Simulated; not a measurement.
# LaGa6, r2SCAN: a self-consistent calculation at fixed positions

Program: an electronic-structure code (development build), plane waves with its own PAW datasets. The cell is a known structure type with other elements put in, at an estimated volume. It was generated, and needn't be a real material.

## Input

Lengths are in Å, energies in eV and positions fractional. Keys for the starting density, mixing and convergence are left out.

```yaml
crystal:
  lattice:
    - [5.174913, 0.0, 0.0]
    - [0.0, 5.174913, 0.0]
    - [0.0, 0.0, 5.174913]
  atoms:
    - { symbol: La, position: [0.0, 0.0, 0.0] }
    - { symbol: Ga, position: [0.19853, 0.5, 0.5] }
    - { symbol: Ga, position: [0.5, 0.19853, 0.5] }
    - { symbol: Ga, position: [0.80147, 0.5, 0.5] }
    - { symbol: Ga, position: [0.5, 0.80147, 0.5] }
    - { symbol: Ga, position: [0.5, 0.5, 0.19853] }
    - { symbol: Ga, position: [0.5, 0.5, 0.80147] }
kpoints:
  mp_grid: { grid: [4, 4, 4], shift: [0.0, 0.0, 0.0] }
magnetization:
  spin_polarized: false
scf:
  occupations: { method: fermi_dirac, width: 0.0197 }
  lower_state_search: "off"
hamiltonian:
  pseudopotentials: { kind: paw }
  xc: r2scan
basis:
  ecutwfc: 500
```

## Result

- Free energy: -28999.6529 eV per cell, -4142.8076 eV per atom (its zero depends on the PAW datasets)
- Energy extrapolated to zero smearing: -28999.6498 eV per cell
- Valence electrons: 89
- k-points at the start of the run: 10
- Spin: not polarised

Electrons near each atom are the smooth valence density's integral over a sphere (radii in Å: La 1.40, Ga 1.40). The spheres may overlap, only waves up to 11 Å⁻¹ are summed, and the values aren't ionic charges.

| Atom | Electrons |
|---|---|
| La 1 | 8.13 |
| Ga 2 | 13.27 |
| Ga 3 | 13.27 |
| Ga 4 | 13.27 |
| Ga 5 | 13.27 |
| Ga 6 | 13.27 |
| Ga 7 | 13.27 |

Long-wave Fourier components of the smooth valence density, as its integral over the cell times exp(-iG·r), in electrons:

| h k l | d, Å | Re | Im |
|---|---|---|---|
| 0 0 1 | 5.175 | -30.8 | 0.00 |
| 0 1 0 | 5.175 | -30.8 | 0.00 |
| 1 0 0 | 5.175 | -30.8 | 0.00 |
| 0 1 1 | 3.659 | 12.5 | 0.00 |
| 0 1 -1 | 3.659 | 12.5 | 0.00 |
| 1 0 1 | 3.659 | 12.5 | 0.00 |
| 1 0 -1 | 3.659 | 12.5 | 0.00 |
| 1 1 0 | 3.659 | 12.5 | 0.00 |
| 1 -1 0 | 3.659 | 12.5 | 0.00 |
| 1 1 1 | 2.988 | 21.3 | 0.00 |
| 1 1 -1 | 2.988 | 21.3 | 0.00 |
| 1 -1 1 | 2.988 | 21.3 | 0.00 |
| 1 -1 -1 | 2.988 | 21.3 | 0.00 |
| 0 0 2 | 2.587 | 23.1 | 0.00 |

This state isn't known to be the ground state.
